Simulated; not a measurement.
# EuGe3, PBE: a self-consistent calculation at fixed positions

Program: an electronic-structure code (development build), plane waves with its own PAW datasets. The cell is a known structure type with other elements put in, then strained and with its atoms displaced. It was generated, and needn't be a real material.

## Input

Lengths are in Å, energies in eV and positions fractional. Keys for the starting density, mixing and convergence are left out.

```yaml
crystal:
  lattice:
    - [4.29934, 0.030787, 0.170929]
    - [0.030787, 4.392414, 0.037692]
    - [0.170929, 0.037692, 4.332864]
  atoms:
    - { symbol: Eu, position: [0.980212, 0.028748, 0.995827] }
    - { symbol: Ge, position: [0.050368, 0.456518, 0.472465] }
    - { symbol: Ge, position: [0.526361, 0.99546, 0.476326] }
    - { symbol: Ge, position: [0.512165, 0.472478, 0.004369] }
kpoints:
  mp_grid: { grid: [4, 4, 4], shift: [0.5, 0.0, 0.5] }
magnetization:
  spin_polarized: false
scf:
  occupations: { method: fermi_dirac }
  lower_state_search: "off"
hamiltonian:
  pseudopotentials: { kind: paw }
  xc: pbe
basis:
  ecutwfc: 420
```

## Result

- Free energy: -21646.4315 eV per cell, -5411.6079 eV per atom (its zero depends on the PAW datasets)
- Energy extrapolated to zero smearing: -21646.0819 eV per cell
- Valence electrons: 59
- k-points at the start of the run: 32
- Spin: not polarised

Electrons near each atom are the smooth valence density's integral over a sphere (radii in Å: Eu 1.40, Ge 1.40). The spheres may overlap, only waves up to 11 Å⁻¹ are summed, and the values aren't ionic charges.

| Atom | Electrons |
|---|---|
| Eu 1 | 14.94 |
| Ge 2 | 12.87 |
| Ge 3 | 12.86 |
| Ge 4 | 12.88 |

Long-wave Fourier components of the smooth valence density, as its integral over the cell times exp(-iG·r), in electrons:

| h k l | d, Å | Re | Im |
|---|---|---|---|
| 0 1 0 | 4.392 | 1.53 | -7.06 |
| 0 0 1 | 4.322 | 1.39 | -3.65 |
| 1 0 0 | 4.289 | 0.60 | 0.79 |
| 1 0 1 | 3.172 | 0.18 | 3.81 |
| 0 1 1 | 3.106 | -0.81 | -0.50 |
| 1 1 0 | 3.089 | 0.05 | 2.14 |
| 0 1 -1 | 3.055 | -0.03 | -1.82 |
| 1 -1 0 | 3.048 | 1.00 | 7.88 |
| 1 0 -1 | 2.931 | 0.36 | 2.95 |
| 1 1 1 | 2.599 | 34.7 | 1.59 |
| 1 -1 1 | 2.545 | 32.7 | -3.64 |
| 1 -1 -1 | 2.440 | 29.6 | -8.41 |
| 1 1 -1 | 2.436 | 32.3 | -3.77 |
| 0 2 0 | 2.196 | 28.1 | 4.78 |

This state isn't known to be the ground state.
